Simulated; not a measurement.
# YOs2Ge2, r2SCAN with spin-orbit coupling: a self-consistent calculation at fixed positions

Program: an electronic-structure code (development build), plane waves with its own PAW datasets. The cell is a known structure type with other elements put in, then strained and with its atoms displaced. It was generated, and needn't be a real material.

## Input

Lengths are in Å, energies in eV and positions fractional. Keys for the starting density, mixing and convergence are left out.

```yaml
crystal:
  lattice:
    - [0.055382, 4.239827, -0.032214]
    - [4.17629, 0.055382, -0.02531]
    - [2.145491, 2.185349, -4.957879]
  atoms:
    - { symbol: "Y", position: [0.031686, 0.950635, 0.999583] }
    - { symbol: Os, position: [0.741949, 0.227248, 0.554749], spin: 2, spin_axis: [0.36817, 0.37501, -0.85078] }
    - { symbol: Os, position: [0.293639, 0.762311, 0.463469], spin: 2, spin_axis: [0.36817, 0.37501, -0.85078] }
    - { symbol: Ge, position: [0.375708, 0.373985, 0.260649] }
    - { symbol: Ge, position: [0.585718, 0.585044, 0.769735] }
kpoints:
  mp_grid: { grid: [5, 5, 4], shift: [0.5, 0.5, 0.5] }
magnetization:
  noncollinear: true
  spin_orbit: true
scf:
  occupations: { method: fermi_dirac }
hamiltonian:
  pseudopotentials: { kind: paw_fr }
  xc: r2scan
basis:
  ecutwfc: 500
```

## Result

- Free energy: -35202.2996 eV per cell, -7040.4599 eV per atom (its zero depends on the PAW datasets)
- Energy extrapolated to zero smearing: -35202.2557 eV per cell
- Valence electrons: 71
- k-points at the start of the run: 100
- Spin: spinor wavefunctions, with every site's spin moment under 0.01 μB

Electrons near each atom are the smooth valence density's integral over a sphere (radii in Å: Y 1.40, Os 1.40, Ge 1.40). The spheres may overlap, only waves up to 11 Å⁻¹ are summed, and the values aren't ionic charges.

| Atom | Electrons |
|---|---|
| Y 1 | 8.84 |
| Os 2 | 15.14 |
| Os 3 | 15.09 |
| Ge 4 | 13.78 |
| Ge 5 | 13.78 |

Long-wave Fourier components of the smooth valence density, as its integral over the cell times exp(-iG·r), in electrons:

| h k l | d, Å | Re | Im |
|---|---|---|---|
| 0 0 1 | 4.928 | -16.1 | 1.38 |
| 1 0 1 | 3.915 | -10.2 | -1.21 |
| 1 0 0 | 3.873 | -14.4 | -3.02 |
| 0 1 1 | 3.861 | -3.53 | 1.53 |
| 0 1 0 | 3.828 | -8.21 | -0.07 |
| 1 1 1 | 3.014 | 5.77 | 6.09 |
| 1 -1 0 | 2.936 | 5.93 | -0.06 |
| 1 0 2 | 2.616 | 23.8 | -3.21 |
| 0 1 2 | 2.597 | 10.5 | 1.11 |
| 1 1 2 | 2.594 | 15.4 | -2.55 |
| 1 0 -1 | 2.578 | 21.0 | 0.99 |
| 0 1 -1 | 2.567 | 8.36 | 3.09 |
| 1 1 0 | 2.550 | 22.8 | 0.39 |
| 1 -1 1 | 2.525 | 18.2 | -4.96 |

This state isn't known to be the ground state.
